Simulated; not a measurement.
# Cd4I4Sb4, PBE: a self-consistent calculation at fixed positions

Program: an electronic-structure code (development build), plane waves with its own PAW datasets. The cell is a known structure type with other elements put in, at an estimated volume. It was generated, and needn't be a real material.

## Input

Lengths are in Å, energies in eV and positions fractional. Keys for the starting density, mixing and convergence are left out.

```yaml
crystal:
  lattice:
    - [8.603511, 0.0, 0.0]
    - [0.0, 5.139801, 0.0]
    - [0.0, 0.0, 8.958088]
  atoms:
    - { symbol: Cd, position: [0.8427, 0.75, 0.4136] }
    - { symbol: Cd, position: [0.6573, 0.25, 0.9136] }
    - { symbol: Cd, position: [0.3427, 0.75, 0.0864] }
    - { symbol: Cd, position: [0.1573, 0.25, 0.5864] }
    - { symbol: I, position: [0.4952, 0.75, 0.6724] }
    - { symbol: I, position: [0.0048, 0.25, 0.1724] }
    - { symbol: I, position: [0.9952, 0.75, 0.8276] }
    - { symbol: I, position: [0.5048, 0.25, 0.3276] }
    - { symbol: Sb, position: [0.6963, 0.75, 0.0987] }
    - { symbol: Sb, position: [0.8037, 0.25, 0.5987] }
    - { symbol: Sb, position: [0.1963, 0.75, 0.4013] }
    - { symbol: Sb, position: [0.3037, 0.25, 0.9013] }
kpoints:
  mp_grid: { grid: [2, 4, 2], shift: [0.0, 0.5, 0.5] }
magnetization:
  spin_polarized: false
scf:
  occupations: { method: fermi_dirac, width: 0.0225 }
  lower_state_search: "off"
hamiltonian:
  pseudopotentials: { kind: paw }
  xc: pbe
basis:
  ecutwfc: 420
```

## Result

- Free energy: -89005.9704 eV per cell, -7417.1642 eV per atom (its zero depends on the PAW datasets)
- Energy extrapolated to zero smearing: -89005.9588 eV per cell
- Valence electrons: 208
- k-points at the start of the run: 4
- Spin: not polarised

Electrons near each atom are the smooth valence density's integral over a sphere (radii in Å: Cd 1.40, I 1.40, Sb 1.40). The spheres may overlap, only waves up to 11 Å⁻¹ are summed, and the values aren't ionic charges.

| Atom | Electrons |
|---|---|
| Cd 1 | 18.61 |
| Cd 2 | 18.61 |
| Cd 3 | 18.61 |
| Cd 4 | 18.61 |
| I 5 | 14.99 |
| I 6 | 14.99 |
| I 7 | 14.99 |
| I 8 | 14.99 |
| Sb 9 | 12.87 |
| Sb 10 | 12.87 |
| Sb 11 | 12.87 |
| Sb 12 | 12.87 |

Long-wave Fourier components of the smooth valence density, as its integral over the cell times exp(-iG·r), in electrons:

| h k l | d, Å | Re | Im |
|---|---|---|---|
| 1 0 1 | 6.205 | -20.0 | 0.00 |
| 1 0 -1 | 6.205 | -20.0 | 0.00 |
| 0 0 2 | 4.479 | 15.9 | 0.00 |
| 0 1 1 | 4.458 | 13.8 | 0.00 |
| 0 1 -1 | 4.458 | -13.8 | 0.00 |
| 2 0 0 | 4.302 | -8.91 | 0.00 |
| 1 0 2 | 3.973 | -9.18 | 0.00 |
| 1 0 -2 | 3.973 | 9.18 | 0.00 |
| 1 1 1 | 3.958 | 11.2 | 0.00 |
| 1 1 -1 | 3.958 | 11.2 | 0.00 |
| 1 -1 1 | 3.958 | -11.2 | 0.00 |
| 1 -1 -1 | 3.958 | -11.2 | 0.00 |
| 2 0 1 | 3.878 | 11.5 | 0.00 |
| 2 0 -1 | 3.878 | -11.5 | 0.00 |

This state isn't known to be the ground state.
